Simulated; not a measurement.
# Gd2Eu2Si2, PBE: a self-consistent calculation at fixed positions

Program: an electronic-structure code (development build), plane waves with its own PAW datasets. The cell is a known structure type with other elements put in, at an estimated volume. It was generated, and needn't be a real material.

## Input

Lengths are in Å, energies in eV and positions fractional. Keys for the starting density, mixing and convergence are left out.

```yaml
crystal:
  lattice:
    - [4.385709, 0.0, 0.0]
    - [0.0, 4.385709, 0.0]
    - [0.0, 0.0, 7.819143]
  atoms:
    - { symbol: Gd, position: [0.25, 0.25, 0.661] }
    - { symbol: Gd, position: [0.75, 0.75, 0.339] }
    - { symbol: Eu, position: [0.75, 0.25, 0.0] }
    - { symbol: Eu, position: [0.25, 0.75, 0.0] }
    - { symbol: Si, position: [0.25, 0.25, 0.22] }
    - { symbol: Si, position: [0.75, 0.75, 0.78] }
kpoints:
  mp_grid: { grid: [4, 4, 3], shift: [0.5, 0.5, 0.0] }
magnetization:
  spin_polarized: false
scf:
  occupations: { method: fermi_dirac, width: 0.0148 }
  lower_state_search: "off"
hamiltonian:
  pseudopotentials: { kind: paw }
  xc: pbe
basis:
  ecutwfc: 420
```

## Result

- Free energy: -37442.7995 eV per cell, -6240.4666 eV per atom (its zero depends on the PAW datasets)
- Energy extrapolated to zero smearing: -37442.7593 eV per cell
- Valence electrons: 78
- k-points at the start of the run: 6
- Spin: not polarised

Electrons near each atom are the smooth valence density's integral over a sphere (radii in Å: Gd 1.40, Eu 1.40, Si 1.40). The spheres may overlap, only waves up to 11 Å⁻¹ are summed, and the values aren't ionic charges.

| Atom | Electrons |
|---|---|
| Gd 1 | 15.81 |
| Gd 2 | 15.81 |
| Eu 3 | 15.13 |
| Eu 4 | 15.13 |
| Si 5 | 3.40 |
| Si 6 | 3.40 |

Long-wave Fourier components of the smooth valence density, as its integral over the cell times exp(-iG·r), in electrons:

| h k l | d, Å | Re | Im |
|---|---|---|---|
| 0 0 1 | 7.819 | 14.8 | 0.00 |
| 0 0 2 | 3.910 | 8.61 | 0.00 |
| 0 1 1 | 3.825 | 17.5 | 0.00 |
| 0 1 -1 | 3.825 | -17.5 | 0.00 |
| 1 0 1 | 3.825 | 17.5 | 0.00 |
| 1 0 -1 | 3.825 | -17.5 | 0.00 |
| 1 1 0 | 3.101 | -4.25 | 0.00 |
| 1 -1 0 | 3.101 | 4.25 | 0.00 |
| 0 1 2 | 2.918 | -19.3 | 0.00 |
| 0 1 -2 | 2.918 | 19.3 | 0.00 |
| 1 0 2 | 2.918 | -19.3 | 0.00 |
| 1 0 -2 | 2.918 | 19.3 | 0.00 |
| 1 1 1 | 2.883 | 28.9 | 0.00 |
| 1 1 -1 | 2.883 | 28.9 | 0.00 |

A later search on this cell and these settings reached a state 23 meV per atom lower, so the state above isn't the ground state.
